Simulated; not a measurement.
# Cd4Ge4Na4, r2SCAN: a self-consistent calculation at fixed positions

Program: an electronic-structure code (development build), plane waves with its own PAW datasets. The cell is a known structure type with other elements put in, at an estimated volume. It was generated, and needn't be a real material.

## Input

Lengths are in Å, energies in eV and positions fractional. Keys for the starting density, mixing and convergence are left out.

```yaml
crystal:
  lattice:
    - [7.351702, 0.0, 0.0]
    - [0.0, 4.33863, 0.0]
    - [0.0, 0.0, 7.805846]
  atoms:
    - { symbol: Cd, position: [0.3498, 0.75, 0.0745] }
    - { symbol: Cd, position: [0.1502, 0.25, 0.5745] }
    - { symbol: Cd, position: [0.8498, 0.75, 0.4255] }
    - { symbol: Cd, position: [0.6502, 0.25, 0.9255] }
    - { symbol: Ge, position: [0.7209, 0.75, 0.1092] }
    - { symbol: Ge, position: [0.7791, 0.25, 0.6092] }
    - { symbol: Ge, position: [0.2209, 0.75, 0.3908] }
    - { symbol: Ge, position: [0.2791, 0.25, 0.8908] }
    - { symbol: Na, position: [0.4839, 0.75, 0.6732] }
    - { symbol: Na, position: [0.0161, 0.25, 0.1732] }
    - { symbol: Na, position: [0.9839, 0.75, 0.8268] }
    - { symbol: Na, position: [0.5161, 0.25, 0.3268] }
kpoints:
  mp_grid: { grid: [3, 4, 3], shift: [0.5, 0.5, 0.5] }
magnetization:
  spin_polarized: false
scf:
  occupations: { method: fermi_dirac }
  lower_state_search: "off"
hamiltonian:
  pseudopotentials: { kind: paw }
  xc: r2scan
basis:
  ecutwfc: 500
```

## Result

- Free energy: -56239.6011 eV per cell, -4686.6334 eV per atom (its zero depends on the PAW datasets)
- Energy extrapolated to zero smearing: -56239.4826 eV per cell
- Valence electrons: 172
- k-points at the start of the run: 8
- Spin: not polarised

Electrons near each atom are the smooth valence density's integral over a sphere (radii in Å: Cd 1.40, Ge 1.40, Na 1.40). The spheres may overlap, only waves up to 11 Å⁻¹ are summed, and the values aren't ionic charges.

| Atom | Electrons |
|---|---|
| Cd 1 | 18.88 |
| Cd 2 | 18.88 |
| Cd 3 | 18.88 |
| Cd 4 | 18.88 |
| Ge 5 | 12.99 |
| Ge 6 | 12.99 |
| Ge 7 | 12.99 |
| Ge 8 | 12.99 |
| Na 9 | 8.35 |
| Na 10 | 8.35 |
| Na 11 | 8.35 |
| Na 12 | 8.35 |

Long-wave Fourier components of the smooth valence density, as its integral over the cell times exp(-iG·r), in electrons:

| h k l | d, Å | Re | Im |
|---|---|---|---|
| 1 0 1 | 5.352 | -28.7 | 0.00 |
| 1 0 -1 | 5.352 | -28.7 | 0.00 |
| 0 0 2 | 3.903 | 29.0 | 0.00 |
| 0 1 1 | 3.792 | 29.8 | 0.00 |
| 0 1 -1 | 3.792 | -29.8 | 0.00 |
| 2 0 0 | 3.676 | -31.2 | 0.00 |
| 1 0 2 | 3.447 | -0.26 | 0.00 |
| 1 0 -2 | 3.447 | 0.26 | 0.00 |
| 1 1 1 | 3.370 | 9.08 | 0.00 |
| 1 1 -1 | 3.370 | 9.08 | 0.00 |
| 1 -1 1 | 3.370 | -9.08 | 0.00 |
| 1 -1 -1 | 3.370 | -9.08 | 0.00 |
| 2 0 1 | 3.326 | 10.3 | 0.00 |
| 2 0 -1 | 3.326 | -10.3 | 0.00 |

This state isn't known to be the ground state.
